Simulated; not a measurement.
# Hg4Br4Ag, r2SCAN0: a self-consistent calculation at fixed positions

Program: an electronic-structure code (development build), plane waves with its own PAW datasets. The cell is a crystal's, with a point defect. It was generated, and needn't be a real material.

## Input

Lengths are in Å, energies in eV and positions fractional. Keys for the starting density, mixing and convergence are left out.

```yaml
crystal:
  lattice:
    - [-2.421004, 2.361004, 5.530874]
    - [4.906095, -0.054624, 0.049747]
    - [2.311756, 6.941948, -5.517542]
  atoms:
    - { symbol: Hg, position: [0.168453, 0.101464, 0.944717] }
    - { symbol: Hg, position: [0.653787, 0.129548, 0.437459] }
    - { symbol: Hg, position: [0.32786, 0.869458, 0.55733] }
    - { symbol: Hg, position: [0.815585, 0.861115, 0.050506] }
    - { symbol: Br, position: [0.026296, 0.352556, 0.324756] }
    - { symbol: Br, position: [0.532684, 0.35214, 0.831514] }
    - { symbol: Br, position: [0.452491, 0.616085, 0.198523] }
    - { symbol: Br, position: [0.943925, 0.618891, 0.689429] }
    - { symbol: Ag, position: [0.380925, 0.773668, 0.849328] }
kpoints:
  mp_grid: { grid: [2, 3, 1], shift: [0, 0, 0] }
magnetization:
  spin_polarized: false
scf:
  occupations: { method: fermi_dirac }
hamiltonian:
  pseudopotentials: { kind: paw }
  xc: r2scan0
basis:
  ecutwfc: 500
```

## Result

The hybrid ran on the mesh above. Its free energy and density were then corrected to a 3×4×2 mesh, by adding the change that an r2SCAN run showed between the two meshes.

- Free energy: -74074.5372 eV per cell, -8230.5041 eV per atom (its zero depends on the PAW datasets)
- Valence electrons: 127
- k-points at the start of the run: 4
- Spin: not polarised

Electrons near each atom are the smooth valence density's integral over a sphere (radii in Å: Hg 1.40, Br 1.40, Ag 1.40). The spheres may overlap, only waves up to 11 Å⁻¹ are summed, and the values aren't ionic charges.

| Atom | Electrons |
|---|---|
| Hg 1 | 18.61 |
| Hg 2 | 18.55 |
| Hg 3 | 18.63 |
| Hg 4 | 18.57 |
| Br 5 | 6.05 |
| Br 6 | 6.16 |
| Br 7 | 6.05 |
| Br 8 | 6.09 |
| Ag 9 | 18.22 |

Long-wave Fourier components of the smooth valence density, as its integral over the cell times exp(-iG·r), in electrons:

| h k l | d, Å | Re | Im |
|---|---|---|---|
| 0 0 1 | 8.569 | 10.9 | 14.2 |
| 1 0 0 | 5.801 | -14.9 | -11.2 |
| 1 0 -1 | 5.551 | -9.46 | 3.16 |
| 0 1 0 | 4.521 | 34.6 | 17.1 |
| 1 -1 -1 | 4.452 | 40.1 | 14.0 |
| 1 0 1 | 4.294 | 37.6 | -11.9 |
| 0 0 2 | 4.285 | 30.5 | 17.6 |
| 1 -1 0 | 4.283 | -13.1 | 5.79 |
| 0 1 1 | 4.235 | -10.9 | 13.8 |
| 1 0 -2 | 4.003 | -6.03 | 13.9 |
| 0 1 -1 | 3.798 | 15.9 | 7.69 |
| 1 -1 -2 | 3.685 | 10.7 | 5.57 |
| 1 -1 1 | 3.414 | 55.3 | -4.57 |
| 0 1 2 | 3.337 | 54.0 | 1.98 |

This state isn't known to be the ground state.
